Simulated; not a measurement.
# RuTi, PBEsol: a self-consistent calculation at fixed positions

Program: an electronic-structure code (development build), plane waves with its own PAW datasets. The cell is a known structure type with other elements put in, at an estimated volume. It was generated, and needn't be a real material.

## Input

Lengths are in Å, energies in eV and positions fractional. Keys for the starting density, mixing and convergence are left out.

```yaml
crystal:
  lattice:
    - [2.97178, 0.0, 0.0]
    - [0.0, 2.97178, 0.0]
    - [0.0, 0.0, 2.97178]
  atoms:
    - { symbol: Ru, position: [0.5, 0.5, 0.5] }
    - { symbol: Ti, position: [0.0, 0.0, 0.0] }
kpoints:
  mp_grid: { grid: [6, 6, 6], shift: [0.0, 0.0, 0.0] }
magnetization:
  spin_polarized: false
scf:
  occupations: { method: cold, width: 0.2174 }
  lower_state_search: "off"
hamiltonian:
  pseudopotentials: { kind: paw }
  xc: pbesol
basis:
  ecutwfc: 420
```

## Result

- Free energy: -8291.7616 eV per cell, -4145.8808 eV per atom (its zero depends on the PAW datasets)
- Energy extrapolated to zero smearing: -8291.7599 eV per cell
- Valence electrons: 28
- k-points at the start of the run: 20
- Spin: not polarised

Electrons near each atom are the smooth valence density's integral over a sphere (radii in Å: Ru 1.40, Ti 1.40). The spheres may overlap, only waves up to 11 Å⁻¹ are summed, and the values aren't ionic charges.

| Atom | Electrons |
|---|---|
| Ru 1 | 15.56 |
| Ti 2 | 11.57 |

Long-wave Fourier components of the smooth valence density, as its integral over the cell times exp(-iG·r), in electrons:

| h k l | d, Å | Re | Im |
|---|---|---|---|
| 0 0 1 | 2.972 | -2.32 | 0.00 |
| 0 1 0 | 2.972 | -2.32 | 0.00 |
| 1 0 0 | 2.972 | -2.32 | 0.00 |
| 0 1 1 | 2.101 | 11.3 | 0.00 |
| 0 1 -1 | 2.101 | 11.3 | 0.00 |
| 1 0 1 | 2.101 | 11.3 | 0.00 |
| 1 0 -1 | 2.101 | 11.3 | 0.00 |
| 1 1 0 | 2.101 | 11.3 | 0.00 |
| 1 -1 0 | 2.101 | 11.3 | 0.00 |
| 1 1 1 | 1.716 | -0.43 | 0.00 |
| 1 1 -1 | 1.716 | -0.43 | 0.00 |
| 1 -1 1 | 1.716 | -0.43 | 0.00 |
| 1 -1 -1 | 1.716 | -0.43 | 0.00 |
| 0 0 2 | 1.486 | 5.86 | 0.00 |

This state isn't known to be the ground state.
